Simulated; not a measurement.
# IrLiGa2, a composed functional: a self-consistent calculation at fixed positions

Program: an electronic-structure code (development build), plane waves with its own PAW datasets. The cell matches entry 1527263 of the Crystallography Open Database, at 1.007 times its volume per atom.

## Input

Lengths are in Å, energies in eV and positions fractional. Keys for the starting density, mixing and convergence are left out.

```yaml
crystal:
  lattice:
    - [0.0, 3.00877558, 3.00877558]
    - [3.00877558, 0.0, 3.00877558]
    - [3.00877558, 3.00877558, 0.0]
  atoms:
    - { symbol: Ir, position: [0.0, 0.0, 0.0], spin: 1.0 }
    - { symbol: Li, position: [0.5, 0.5, 0.5], spin: 0.0 }
    - { symbol: Ga, position: [0.25, 0.25, 0.25], spin: 0.0 }
    - { symbol: Ga, position: [0.75, 0.75, 0.75], spin: 0.0 }
kpoints:
  mp_grid: { grid: [3, 3, 3], shift: [0, 0, 0] }
magnetization:
  spin_polarized: true
scf:
  occupations: { method: fermi_dirac }
hamiltonian:
  pseudopotentials: { kind: paw }
  xc: { preset: r2scan0, exx: 0.18 }
basis:
  ecutwfc: 500
```

## Result

The hybrid ran on the mesh above. Its free energy and density were then corrected to a 5×5×5 mesh, by adding the change that an r2SCAN run showed between the two meshes.

- Free energy: -19732.2114 eV per cell, -4933.0528 eV per atom (its zero depends on the PAW datasets)
- Valence electrons: 46
- k-points at the start of the run: 4
- Spin: collinear
- Total spin moment of the cell: about 0.3 μB

Electrons near each atom are the smooth valence density's integral over a sphere (radii in Å: Ir 1.40, Li 1.40, Ga 1.40). The spheres may overlap, only waves up to 11 Å⁻¹ are summed, and the values aren't ionic charges. The spin moments are the program's own, from other spheres that don't overlap.

| Atom | Electrons | Spin moment, μB |
|---|---|---|
| Ir 1 | 16.31 | 0.12 |
| Li 2 | 3.22 | 0.01 |
| Ga 3 | 12.27 | 0.03 |
| Ga 4 | 12.27 | 0.03 |

Long-wave Fourier components of the smooth valence density, as the integral over the cell of the density times exp(-iG·r), in electrons:

| h k l | d, Å | Re | Im |
|---|---|---|---|
| 0 0 1 | 3.474 | 9.38 | 0.00 |
| 0 1 0 | 3.474 | 9.38 | 0.00 |
| 1 0 0 | 3.474 | 9.38 | 0.00 |
| 1 1 1 | 3.474 | 9.38 | 0.00 |
| 0 1 1 | 3.009 | -6.26 | 0.00 |
| 1 0 1 | 3.009 | -6.26 | 0.00 |
| 1 1 0 | 3.009 | -6.26 | 0.00 |
| 0 1 -1 | 2.127 | 22.3 | 0.00 |
| 1 0 -1 | 2.127 | 22.3 | 0.00 |
| 1 1 2 | 2.127 | 22.3 | 0.00 |
| 1 2 1 | 2.127 | 22.3 | 0.00 |
| 1 -1 0 | 2.127 | 22.3 | 0.00 |
| 2 1 1 | 2.127 | 22.3 | 0.00 |
| 0 1 2 | 1.814 | 3.21 | 0.00 |

This state isn't known to be the ground state. The atoms' spin moments are those before the correction to the finer mesh.
